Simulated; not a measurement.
# Pt3Se4VTa, r2SCAN: a self-consistent calculation at fixed positions

Program: an electronic-structure code (development build), plane waves with its own PAW datasets. The cell is a crystal's, with a point defect. It was generated, and needn't be a real material.

## Input

Lengths are in Å, energies in eV and positions fractional. Keys for the starting density, mixing and convergence are left out.

```yaml
crystal:
  lattice:
    - [-4.881846, -0.016532, 2.722316]
    - [5.020145, 0.11554, 2.957359]
    - [0.151846, 6.795014, 2.945199]
  atoms:
    - { symbol: Pt, position: [0.991248, 0.991244, 0.997894] }
    - { symbol: Se, position: [0.702764, 0.025376, 0.228965] }
    - { symbol: Se, position: [0.278834, 0.960188, 0.762985] }
    - { symbol: Se, position: [0.949897, 0.285881, 0.767183] }
    - { symbol: Se, position: [0.061112, 0.710748, 0.239247] }
    - { symbol: Pt, position: [0.994488, 0.501651, 0.001854] }
    - { symbol: Pt, position: [0.495548, 0.005631, 0.98803] }
    - { symbol: V, position: [0.667352, 0.656267, 0.673211] }
    - { symbol: Ta, position: [0.345903, 0.350959, 0.307517] }
kpoints:
  mp_grid: { grid: [4, 4, 3], shift: [0.0, 0.0, 0.0] }
magnetization:
  spin_polarized: false
scf:
  occupations: { method: fermi_dirac }
  lower_state_search: "off"
hamiltonian:
  pseudopotentials: { kind: paw }
  xc: r2scan
basis:
  ecutwfc: 500
```

## Result

- Free energy: -72372.6313 eV per cell, -8041.4035 eV per atom (its zero depends on the PAW datasets)
- Energy extrapolated to zero smearing: -72372.4622 eV per cell
- Valence electrons: 144
- k-points at the start of the run: 26
- Spin: not polarised

Electrons near each atom are the smooth valence density's integral over a sphere (radii in Å: Pt 1.40, Se 1.40, V 1.40, Ta 1.40). The spheres may overlap, only waves up to 11 Å⁻¹ are summed, and the values aren't ionic charges.

| Atom | Electrons |
|---|---|
| Pt 1 | 17.76 |
| Se 2 | 15.70 |
| Se 3 | 15.80 |
| Se 4 | 15.77 |
| Se 5 | 15.64 |
| Pt 6 | 17.56 |
| Pt 7 | 17.92 |
| V 8 | 11.42 |
| Ta 9 | 10.61 |

Long-wave Fourier components of the smooth valence density, as its integral over the cell times exp(-iG·r), in electrons:

| h k l | d, Å | Re | Im |
|---|---|---|---|
| 0 0 1 | 6.741 | 44.6 | 1.22 |
| 1 -1 0 | 4.946 | -21.1 | -1.49 |
| 0 1 1 | 4.773 | 27.2 | 0.20 |
| 0 1 0 | 4.647 | 22.9 | 2.67 |
| 1 0 1 | 4.564 | 21.5 | 1.18 |
| 1 0 0 | 4.519 | 22.5 | 1.03 |
| 1 -1 -1 | 4.035 | -26.0 | -1.46 |
| 1 -1 1 | 3.942 | -20.3 | 1.09 |
| 0 1 2 | 3.420 | 14.1 | 1.67 |
| 0 0 2 | 3.370 | -20.0 | -0.84 |
| 1 0 2 | 3.313 | 15.0 | 2.76 |
| 0 1 -1 | 3.284 | 11.4 | -2.39 |
| 1 0 -1 | 3.263 | 14.1 | -0.65 |
| 1 -2 -1 | 2.868 | -30.7 | 3.46 |

This state isn't known to be the ground state.
